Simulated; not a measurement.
# Pt4Ge4, a composed functional: a self-consistent calculation at fixed positions

Program: an electronic-structure code (development build), plane waves with its own PAW datasets. The cell is strained, with displaced atoms. It was generated, and needn't be a real material.

## Input

Lengths are in Å, energies in eV and positions fractional. Keys for the starting density, mixing and convergence are left out.

```yaml
crystal:
  lattice:
    - [6.084587, -0.002406, 0.002116]
    - [-0.002265, 5.733541, -0.000717]
    - [0.001286, -0.000463, 3.703426]
  atoms:
    - { symbol: Pt, position: [0.198087, 0.007516, 0.327716] }
    - { symbol: Pt, position: [0.853765, 0.960661, 0.760531] }
    - { symbol: Pt, position: [0.693544, 0.483221, 0.765019] }
    - { symbol: Pt, position: [0.303939, 0.524542, 0.258197] }
    - { symbol: Ge, position: [0.619616, 0.192565, 0.249475] }
    - { symbol: Ge, position: [0.418918, 0.802764, 0.72154] }
    - { symbol: Ge, position: [0.068562, 0.303763, 0.780378] }
    - { symbol: Ge, position: [0.900042, 0.690995, 0.263027] }
kpoints:
  mp_grid: { grid: [2, 2, 3], shift: [0, 0, 0] }
magnetization:
  spin_polarized: false
scf:
  occupations: { method: fermi_dirac, width: 0.0427 }
hamiltonian:
  pseudopotentials: { kind: paw }
  xc:
    exchange: pbe
    correlation: pbe
    exx: { coeff: 0.17, omega: 0.178 }
basis:
  ecutwfc: 420
```

## Result

The hybrid ran on the mesh above. Its free energy and density were then corrected to a 3×3×5 mesh, by adding the change that a PBE run showed between the two meshes.

- Free energy: -67283.1580 eV per cell, -8410.3947 eV per atom (its zero depends on the PAW datasets)
- Valence electrons: 128
- k-points at the start of the run: 8
- Spin: not polarised

Electrons near each atom are the smooth valence density's integral over a sphere (radii in Å: Pt 1.40, Ge 1.40). The spheres may overlap, only waves up to 11 Å⁻¹ are summed, and the values aren't ionic charges.

| Atom | Electrons |
|---|---|
| Pt 1 | 17.26 |
| Pt 2 | 17.32 |
| Pt 3 | 17.33 |
| Pt 4 | 17.14 |
| Ge 5 | 13.00 |
| Ge 6 | 13.30 |
| Ge 7 | 13.26 |
| Ge 8 | 13.35 |

Long-wave Fourier components of the smooth valence density, as its integral over the cell times exp(-iG·r), in electrons:

| h k l | d, Å | Re | Im |
|---|---|---|---|
| 1 0 0 | 6.085 | 5.32 | 2.03 |
| 0 1 0 | 5.734 | -0.40 | 3.80 |
| 1 -1 0 | 4.175 | 7.07 | -1.24 |
| 1 1 0 | 4.171 | 10.7 | -3.40 |
| 0 0 1 | 3.703 | -5.34 | 1.14 |
| 1 0 1 | 3.164 | -17.4 | 10.0 |
| 1 0 -1 | 3.163 | 19.6 | 3.76 |
| 0 1 -1 | 3.111 | -5.58 | -4.92 |
| 0 1 1 | 3.111 | -6.31 | -2.99 |
| 2 0 0 | 3.042 | -13.6 | 4.14 |
| 0 2 0 | 2.867 | 11.0 | 2.08 |
| 1 -1 1 | 2.771 | -22.7 | 10.0 |
| 1 1 1 | 2.770 | 27.1 | 4.60 |
| 1 -1 -1 | 2.769 | 22.9 | -0.50 |

This state isn't known to be the ground state.
